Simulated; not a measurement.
# Sm2Se6Eu2, r2SCAN: a self-consistent calculation at fixed positions

Program: an electronic-structure code (development build), plane waves with its own PAW datasets. The cell is a known structure type with other elements put in, then strained and with its atoms displaced. It was generated, and needn't be a real material.

## Input

Lengths are in Å, energies in eV and positions fractional. Keys for the starting density, mixing and convergence are left out.

```yaml
crystal:
  lattice:
    - [4.075171, -0.046903, 0.053584]
    - [2.11446, -6.869087, -0.10061]
    - [-0.132815, -0.192667, -10.272376]
  atoms:
    - { symbol: Sm, position: [0.694143, 0.453719, 0.74681] }
    - { symbol: Sm, position: [0.275391, 0.464198, 0.241033] }
    - { symbol: Se, position: [0.335642, 0.251109, 0.929425] }
    - { symbol: Se, position: [0.626593, 0.748081, 0.416857] }
    - { symbol: Se, position: [0.664037, 0.699157, 0.047189] }
    - { symbol: Se, position: [0.322336, 0.324835, 0.556711] }
    - { symbol: Se, position: [0.096538, 0.831982, 0.736479] }
    - { symbol: Se, position: [0.974758, 0.189077, 0.225557] }
    - { symbol: Eu, position: [0.906191, 0.038516, 0.005438] }
    - { symbol: Eu, position: [0.031376, 0.006109, 0.509305] }
kpoints:
  mp_grid: { grid: [5, 3, 2], shift: [0.5, 0.5, 0.0] }
magnetization:
  spin_polarized: false
scf:
  occupations: { method: gaussian, width: 0.2401 }
  lower_state_search: standard
hamiltonian:
  pseudopotentials: { kind: paw }
  xc: r2scan
basis:
  ecutwfc: 500
```

## Result

- Free energy: -66938.4046 eV per cell, -6693.8405 eV per atom (its zero depends on the PAW datasets)
- Energy extrapolated to zero smearing: -66938.1814 eV per cell
- Valence electrons: 162
- k-points at the start of the run: 16
- Spin: not polarised

Electrons near each atom are the smooth valence density's integral over a sphere (radii in Å: Sm 1.40, Se 1.40, Eu 1.40). The spheres may overlap, only waves up to 11 Å⁻¹ are summed, and the values aren't ionic charges.

| Atom | Electrons |
|---|---|
| Sm 1 | 13.55 |
| Sm 2 | 13.57 |
| Se 3 | 15.31 |
| Se 4 | 15.01 |
| Se 5 | 14.97 |
| Se 6 | 15.12 |
| Se 7 | 15.08 |
| Se 8 | 15.30 |
| Eu 9 | 14.86 |
| Eu 10 | 14.71 |

Long-wave Fourier components of the smooth valence density, as its integral over the cell times exp(-iG·r), in electrons:

| h k l | d, Å | Re | Im |
|---|---|---|---|
| 0 0 1 | 10.264 | 2.48 | 0.33 |
| 0 1 0 | 6.841 | 3.79 | -11.0 |
| 0 1 1 | 5.794 | -1.91 | -4.96 |
| 0 1 -1 | 5.596 | 4.31 | -7.75 |
| 0 0 2 | 5.132 | 12.9 | -5.06 |
| 0 1 2 | 4.182 | 21.8 | 5.27 |
| 0 1 -2 | 4.033 | 29.6 | -0.39 |
| 1 1 0 | 3.929 | 10.2 | -3.90 |
| 1 0 0 | 3.879 | 11.0 | -3.89 |
| 1 1 -1 | 3.688 | 7.28 | -11.1 |
| 1 0 -1 | 3.673 | -5.47 | 13.9 |
| 1 1 1 | 3.651 | -13.7 | 11.7 |
| 1 0 1 | 3.586 | 5.69 | 9.73 |
| 0 0 3 | 3.421 | 1.34 | 0.77 |

This state isn't known to be the ground state.
